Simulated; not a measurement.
# F11Hf2VSr, r2SCAN: a self-consistent calculation at fixed positions

Program: an electronic-structure code (development build), plane waves with its own PAW datasets. The cell is a known structure type with other elements put in, then strained and with its atoms displaced. It was generated, and needn't be a real material.

## Input

Lengths are in Å, energies in eV and positions fractional. Keys for the starting density, mixing and convergence are left out.

```yaml
crystal:
  lattice:
    - [4.592029, 3.405888, -0.010967]
    - [4.573922, -3.381497, 0.013089]
    - [3.424534, 0.033843, -6.945338]
  atoms:
    - { symbol: F, position: [0.278144, 0.251129, 0.878314] }
    - { symbol: F, position: [0.756623, 0.721955, 0.117255] }
    - { symbol: Hf, position: [0.513605, 0.500861, 0.76086] }
    - { symbol: Hf, position: [0.465733, 0.492694, 0.231508] }
    - { symbol: V, position: [0.018512, 0.01415, 0.482982] }
    - { symbol: F, position: [0.505954, 0.502988, 0.494005] }
    - { symbol: F, position: [0.191185, 0.813464, 0.682303] }
    - { symbol: F, position: [0.194165, 0.777086, 0.293397] }
    - { symbol: F, position: [0.798701, 0.222702, 0.287088] }
    - { symbol: F, position: [0.797496, 0.212399, 0.695169] }
    - { symbol: F, position: [0.32523, 0.652887, 0.013955] }
    - { symbol: F, position: [0.676071, 0.329269, 0.969592] }
    - { symbol: Sr, position: [0.019039, 0.98652, 0.973271] }
    - { symbol: F, position: [0.234974, 0.265542, 0.358609] }
    - { symbol: F, position: [0.748752, 0.752595, 0.63727] }
kpoints:
  mp_grid: { grid: [4, 4, 3], shift: [0.0, 0.5, 0.5] }
magnetization:
  spin_polarized: false
scf:
  occupations: { method: fermi_dirac }
  lower_state_search: "off"
hamiltonian:
  pseudopotentials: { kind: paw }
  xc: r2scan
basis:
  ecutwfc: 500
```

## Result

- Free energy: -46865.4229 eV per cell, -3124.3615 eV per atom (its zero depends on the PAW datasets)
- Energy extrapolated to zero smearing: -46865.2409 eV per cell
- Valence electrons: 152
- k-points at the start of the run: 24
- Spin: not polarised

Electrons near each atom are the smooth valence density's integral over a sphere (radii in Å: F 0.96, Hf 1.40, V 1.40, Sr 1.40). The spheres may overlap, only waves up to 11 Å⁻¹ are summed, and the values aren't ionic charges.

| Atom | Electrons |
|---|---|
| F 1 | 6.82 |
| F 2 | 6.78 |
| Hf 3 | 24.45 |
| Hf 4 | 24.60 |
| V 5 | 12.41 |
| F 6 | 6.80 |
| F 7 | 6.78 |
| F 8 | 6.82 |
| F 9 | 6.76 |
| F 10 | 6.81 |
| F 11 | 6.89 |
| F 12 | 6.85 |
| Sr 13 | 8.27 |
| F 14 | 6.86 |
| F 15 | 6.77 |

Long-wave Fourier components of the smooth valence density, as its integral over the cell times exp(-iG·r), in electrons:

| h k l | d, Å | Re | Im |
|---|---|---|---|
| 0 0 1 | 6.946 | 0.14 | 0.10 |
| 1 0 0 | 5.238 | -29.5 | -4.13 |
| 0 1 0 | 5.230 | -34.7 | -1.86 |
| 1 0 1 | 4.915 | -19.7 | -1.75 |
| 0 1 1 | 4.873 | -10.9 | 3.12 |
| 1 1 1 | 4.520 | 3.96 | 4.40 |
| 1 1 0 | 4.111 | 74.2 | 1.52 |
| 0 1 -1 | 3.715 | -9.62 | -2.38 |
| 1 0 -1 | 3.702 | -1.48 | 2.42 |
| 1 1 2 | 3.532 | -23.1 | -3.36 |
| 0 0 2 | 3.473 | -25.8 | 1.06 |
| 1 -1 0 | 3.394 | 54.5 | -1.75 |
| 1 0 2 | 3.375 | 52.0 | 3.04 |
| 0 1 2 | 3.350 | 59.6 | 5.31 |

This state isn't known to be the ground state.
